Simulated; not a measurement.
# Br8Rb2Ag2, r2SCAN: a self-consistent calculation at fixed positions

Program: an electronic-structure code (development build), plane waves with its own PAW datasets. The cell is a known structure type with other elements put in, at an estimated volume, with no exact symmetry. It was generated, and needn't be a real material.

## Input

Lengths are in Å, energies in eV and positions fractional. Keys for the starting density, mixing and convergence are left out.

```yaml
crystal:
  lattice:
    - [-0.02055036, 5.99077364, 0.03752566]
    - [1.39453257, -2.96122845, 6.11759891]
    - [9.80771731, -0.03398356, 0.05113466]
  atoms:
    - { symbol: Br, position: [0.316766, 0.029048, 0.124396] }
    - { symbol: Br, position: [0.791107, 0.93579, 0.359514] }
    - { symbol: Br, position: [0.71909, 0.960362, 0.857013] }
    - { symbol: Br, position: [0.202088, 0.016747, 0.656485] }
    - { symbol: Rb, position: [0.686816, 0.47822, 0.758902] }
    - { symbol: Rb, position: [0.305888, 0.525734, 0.253145] }
    - { symbol: Br, position: [0.170497, 0.394099, 0.921025] }
    - { symbol: Br, position: [0.282562, 0.629094, 0.581873] }
    - { symbol: Br, position: [0.807747, 0.624775, 0.058802] }
    - { symbol: Br, position: [0.678295, 0.369888, 0.421611] }
    - { symbol: Ag, position: [0.006054, 0.016364, 0.995501] }
    - { symbol: Ag, position: [0.527858, 0.015921, 0.50102] }
kpoints:
  mp_grid: { grid: [4, 3, 2], shift: [0.5, 0.0, 0.5] }
magnetization:
  spin_polarized: false
scf:
  occupations: { method: fermi_dirac }
  lower_state_search: "off"
hamiltonian:
  pseudopotentials: { kind: paw }
  xc: r2scan
basis:
  ecutwfc: 500
```

## Result

- Free energy: -44114.0420 eV per cell, -3676.1702 eV per atom (its zero depends on the PAW datasets)
- Energy extrapolated to zero smearing: -44114.0370 eV per cell
- Valence electrons: 112
- k-points at the start of the run: 12
- Spin: not polarised

Electrons near each atom are the smooth valence density's integral over a sphere (radii in Å: Br 1.40, Rb 1.40, Ag 1.40). The spheres may overlap, only waves up to 11 Å⁻¹ are summed, and the values aren't ionic charges.

| Atom | Electrons |
|---|---|
| Br 1 | 6.27 |
| Br 2 | 6.10 |
| Br 3 | 6.39 |
| Br 4 | 6.06 |
| Rb 5 | 7.47 |
| Rb 6 | 7.47 |
| Br 7 | 6.19 |
| Br 8 | 6.14 |
| Br 9 | 6.15 |
| Br 10 | 6.32 |
| Ag 11 | 18.73 |
| Ag 12 | 18.41 |

Long-wave Fourier components of the smooth valence density, as its integral over the cell times exp(-iG·r), in electrons:

| h k l | d, Å | Re | Im |
|---|---|---|---|
| 0 0 1 | 9.556 | 1.56 | 2.35 |
| 0 1 0 | 6.129 | 25.1 | -0.77 |
| 0 1 1 | 5.785 | 1.49 | 0.44 |
| 1 0 0 | 5.409 | -3.94 | 2.37 |
| 1 -1 0 | 5.355 | 5.53 | 1.60 |
| 1 0 1 | 4.902 | 31.5 | -0.69 |
| 1 -1 -1 | 4.901 | 31.1 | -0.54 |
| 0 0 2 | 4.778 | 26.8 | 2.50 |
| 0 1 -1 | 4.700 | -1.66 | -1.03 |
| 1 0 -1 | 4.534 | 36.1 | -4.64 |
| 1 -1 1 | 4.472 | 37.1 | -0.09 |
| 0 1 2 | 4.262 | 36.6 | -4.07 |
| 1 -1 -2 | 3.771 | 9.98 | -2.58 |
| 1 0 2 | 3.754 | -11.8 | 4.02 |

This state isn't known to be the ground state.
